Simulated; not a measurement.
# Ta2S6Ag2, r2SCAN: a self-consistent calculation at fixed positions

Program: an electronic-structure code (development build), plane waves with its own PAW datasets. The cell is a slab in vacuum. It was generated, and needn't be a real material.

## Input

Lengths are in Å, energies in eV and positions fractional. Keys for the starting density, mixing and convergence are left out.

```yaml
crystal:
  lattice:
    - [3.376679, 0.0, 0.0]
    - [-1.697673, -17.342683, 0.0]
    - [0.0, 0.0, 15.327499]
  atoms:
    - { symbol: Ta, position: [0.304397, 0.575057, 0.007955] }
    - { symbol: Ta, position: [0.827519, 0.753467, 0.155126] }
    - { symbol: S, position: [0.062488, 0.036734, 0.134968] }
    - { symbol: S, position: [0.158174, 0.301345, 0.0317] }
    - { symbol: Ag, position: [0.205288, 0.373058, 0.189401] }
    - { symbol: Ag, position: [0.105143, 0.162038, 0.086925] }
    - { symbol: S, position: [0.699651, 0.463319, 0.057866] }
    - { symbol: S, position: [0.374532, 0.724581, 0.038118] }
    - { symbol: S, position: [0.489654, 0.867767, 0.113286] }
    - { symbol: S, position: [0.800128, 0.606584, 0.138149] }
kpoints:
  mp_grid: { grid: [5, 1, 1], shift: [0.0, 0.0, 0.0] }
magnetization:
  spin_polarized: false
scf:
  occupations: { method: gaussian, width: 0.0444 }
  lower_state_search: "off"
hamiltonian:
  pseudopotentials: { kind: paw }
  xc: r2scan
basis:
  ecutwfc: 500
```

## Result

- Free energy: -40524.6610 eV per cell, -4052.4661 eV per atom (its zero depends on the PAW datasets)
- Energy extrapolated to zero smearing: -40524.6479 eV per cell
- Valence electrons: 100
- k-points at the start of the run: 3
- Spin: not polarised

Electrons near each atom are the smooth valence density's integral over a sphere (radii in Å: Ta 1.40, S 1.32, Ag 1.40). The spheres may overlap, only waves up to 11 Å⁻¹ are summed, and the values aren't ionic charges.

| Atom | Electrons |
|---|---|
| Ta 1 | 10.79 |
| Ta 2 | 10.97 |
| S 3 | 4.98 |
| S 4 | 4.95 |
| Ag 5 | 17.78 |
| Ag 6 | 18.00 |
| S 7 | 5.15 |
| S 8 | 5.39 |
| S 9 | 5.11 |
| S 10 | 5.30 |

Long-wave Fourier components of the smooth valence density, as its integral over the cell times exp(-iG·r), in electrons:

| h k l | d, Å | Re | Im |
|---|---|---|---|
| 0 1 0 | 17.343 | -17.5 | -5.52 |
| 0 0 1 | 15.328 | 71.4 | -55.2 |
| 0 1 1 | 11.485 | -17.0 | 4.12 |
| 0 1 -1 | 11.485 | -5.73 | -8.81 |
| 0 2 0 | 8.671 | -12.2 | -5.38 |
| 0 0 2 | 7.664 | 15.5 | -63.6 |
| 0 2 1 | 7.547 | -1.02 | -3.35 |
| 0 2 -1 | 7.547 | -14.5 | -22.4 |
| 0 1 2 | 7.010 | -7.90 | 3.58 |
| 0 1 -2 | 7.010 | 2.91 | 1.29 |
| 0 3 0 | 5.781 | -2.27 | -13.3 |
| 0 2 2 | 5.742 | -1.00 | -10.9 |
| 0 2 -2 | 5.742 | 3.83 | -34.5 |
| 0 3 1 | 5.409 | -25.5 | -6.30 |

This state isn't known to be the ground state.
